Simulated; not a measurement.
# OSnBa3, PBE: a self-consistent calculation at fixed positions

Program: an electronic-structure code (development build), plane waves with its own PAW datasets. The cell matches entry 1525465 of the Crystallography Open Database, at 1.002 times its volume per atom.

## Input

Lengths are in Å, energies in eV and positions fractional. Keys for the starting density, mixing and convergence are left out.

```yaml
crystal:
  lattice:
    - [5.450717, 0.0, 0.0]
    - [0.0, 5.450717, 0.0]
    - [0.0, 0.0, 5.450717]
  atoms:
    - { symbol: O, position: [0.5, 0.5, 0.5] }
    - { symbol: Sn, position: [0.0, 0.0, 0.0] }
    - { symbol: Ba, position: [0.0, 0.5, 0.5] }
    - { symbol: Ba, position: [0.5, 0.0, 0.5] }
    - { symbol: Ba, position: [0.5, 0.5, 0.0] }
kpoints:
  mp_grid: { grid: [4, 4, 4], shift: [0.5, 0.5, 0.5] }
magnetization:
  spin_polarized: false
scf:
  occupations: { method: fermi_dirac }
  lower_state_search: "off"
hamiltonian:
  pseudopotentials: { kind: paw }
  xc: pbe
basis:
  ecutwfc: 420
```

## Result

- Free energy: -24444.9514 eV per cell, -4888.9903 eV per atom (its zero depends on the PAW datasets)
- Energy extrapolated to zero smearing: -24444.9428 eV per cell
- Valence electrons: 50
- k-points at the start of the run: 4
- Spin: not polarised

Electrons near each atom are the smooth valence density's integral over a sphere (radii in Å: O 0.95, Sn 1.40, Ba 1.40). The spheres may overlap, only waves up to 11 Å⁻¹ are summed, and the values aren't ionic charges.

| Atom | Electrons |
|---|---|
| O 1 | 5.60 |
| Sn 2 | 12.22 |
| Ba 3 | 7.40 |
| Ba 4 | 7.40 |
| Ba 5 | 7.40 |

Long-wave Fourier components of the smooth valence density, as its integral over the cell times exp(-iG·r), in electrons:

| h k l | d, Å | Re | Im |
|---|---|---|---|
| 0 0 1 | 5.451 | -0.66 | 0.00 |
| 0 1 0 | 5.451 | -0.66 | 0.00 |
| 1 0 0 | 5.451 | -0.66 | 0.00 |
| 0 1 1 | 3.854 | 10.1 | 0.00 |
| 0 1 -1 | 3.854 | 10.1 | 0.00 |
| 1 0 1 | 3.854 | 10.1 | 0.00 |
| 1 0 -1 | 3.854 | 10.1 | 0.00 |
| 1 1 0 | 3.854 | 10.1 | 0.00 |
| 1 -1 0 | 3.854 | 10.1 | 0.00 |
| 1 1 1 | 3.147 | 14.8 | 0.00 |
| 1 1 -1 | 3.147 | 14.8 | 0.00 |
| 1 -1 1 | 3.147 | 14.8 | 0.00 |
| 1 -1 -1 | 3.147 | 14.8 | 0.00 |
| 0 0 2 | 2.725 | 20.2 | 0.00 |

This state isn't known to be the ground state.
